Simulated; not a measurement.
# Pu16, a composed functional: a self-consistent calculation at fixed positions

Program: an electronic-structure code (development build), plane waves with its own PAW datasets. The cell matches entry 1525989 of the Crystallography Open Database, at 1.000 times its volume per atom.

## Input

Lengths are in Å, energies in eV and positions fractional. Keys for the starting density, mixing and convergence are left out.

```yaml
crystal:
  lattice:
    - [6.18595, 0.0, 0.0]
    - [0.0, 4.82598, 0.0]
    - [-2.24127, 0.0, 10.74054]
  atoms:
    - { symbol: Pu, position: [0.0314, 0.25, 0.621] }
    - { symbol: Pu, position: [0.9686, 0.75, 0.379] }
    - { symbol: Pu, position: [0.6605, 0.25, 0.4569] }
    - { symbol: Pu, position: [0.3395, 0.75, 0.5431] }
    - { symbol: Pu, position: [0.3275, 0.25, 0.9302] }
    - { symbol: Pu, position: [0.6725, 0.75, 0.0698] }
    - { symbol: Pu, position: [0.339, 0.25, 0.1565] }
    - { symbol: Pu, position: [0.661, 0.75, 0.8435] }
    - { symbol: Pu, position: [0.4719, 0.25, 0.6503] }
    - { symbol: Pu, position: [0.5281, 0.75, 0.3497] }
    - { symbol: Pu, position: [0.1345, 0.25, 0.3406] }
    - { symbol: Pu, position: [0.8655, 0.75, 0.6594] }
    - { symbol: Pu, position: [0.7704, 0.25, 0.1717] }
    - { symbol: Pu, position: [0.2296, 0.75, 0.8283] }
    - { symbol: Pu, position: [0.8707, 0.25, 0.8958] }
    - { symbol: Pu, position: [0.1293, 0.75, 0.1042] }
kpoints:
  mp_grid: { grid: [3, 4, 2], shift: [0.0, 0.5, 0.5] }
magnetization:
  spin_polarized: false
scf:
  occupations: { method: gaussian, width: 0.0482 }
  lower_state_search: standard
hamiltonian:
  pseudopotentials: { kind: paw }
  xc: { exchange: r2scan, correlation: pbe }
basis:
  ecutwfc: 500
```

## Result

- Free energy: -241193.9422 eV per cell, -15074.6214 eV per atom (its zero depends on the PAW datasets)
- Energy extrapolated to zero smearing: -241193.9165 eV per cell
- Valence electrons: 256
- k-points at the start of the run: 6
- Spin: not polarised

Electrons near each atom are the smooth valence density's integral over a sphere (radii in Å: Pu 1.40). The spheres may overlap, only waves up to 11 Å⁻¹ are summed, and the values aren't ionic charges.

| Atom | Electrons |
|---|---|
| Pu 1 | 14.02 |
| Pu 2 | 14.02 |
| Pu 3 | 14.03 |
| Pu 4 | 14.03 |
| Pu 5 | 14.09 |
| Pu 6 | 14.09 |
| Pu 7 | 14.32 |
| Pu 8 | 14.32 |
| Pu 9 | 13.96 |
| Pu 10 | 13.96 |
| Pu 11 | 14.08 |
| Pu 12 | 14.08 |
| Pu 13 | 14.03 |
| Pu 14 | 14.03 |
| Pu 15 | 13.68 |
| Pu 16 | 13.68 |

Long-wave Fourier components of the smooth valence density, as the integral over the cell of the density times exp(-iG·r), in electrons:

| h k l | d, Å | Re | Im |
|---|---|---|---|
| 0 0 1 | 10.741 | -2.65 | 0.00 |
| 1 0 0 | 6.056 | -1.51 | 0.00 |
| 1 0 -1 | 5.807 | -1.75 | 0.00 |
| 0 0 2 | 5.370 | 3.38 | 0.00 |
| 1 0 1 | 4.867 | -2.80 | 0.00 |
| 1 0 -2 | 4.500 | -6.12 | 0.00 |
| 0 1 1 | 4.402 | -6.57 | 0.00 |
| 0 1 -1 | 4.402 | 6.57 | 0.00 |
| 1 1 0 | 3.774 | -5.76 | 0.00 |
| 1 -1 0 | 3.774 | 5.76 | 0.00 |
| 1 1 -1 | 3.712 | -7.90 | 0.00 |
| 1 -1 -1 | 3.712 | 7.90 | 0.00 |
| 1 0 2 | 3.663 | -9.06 | 0.00 |
| 0 1 2 | 3.590 | -10.4 | 0.00 |

This state isn't known to be the ground state.
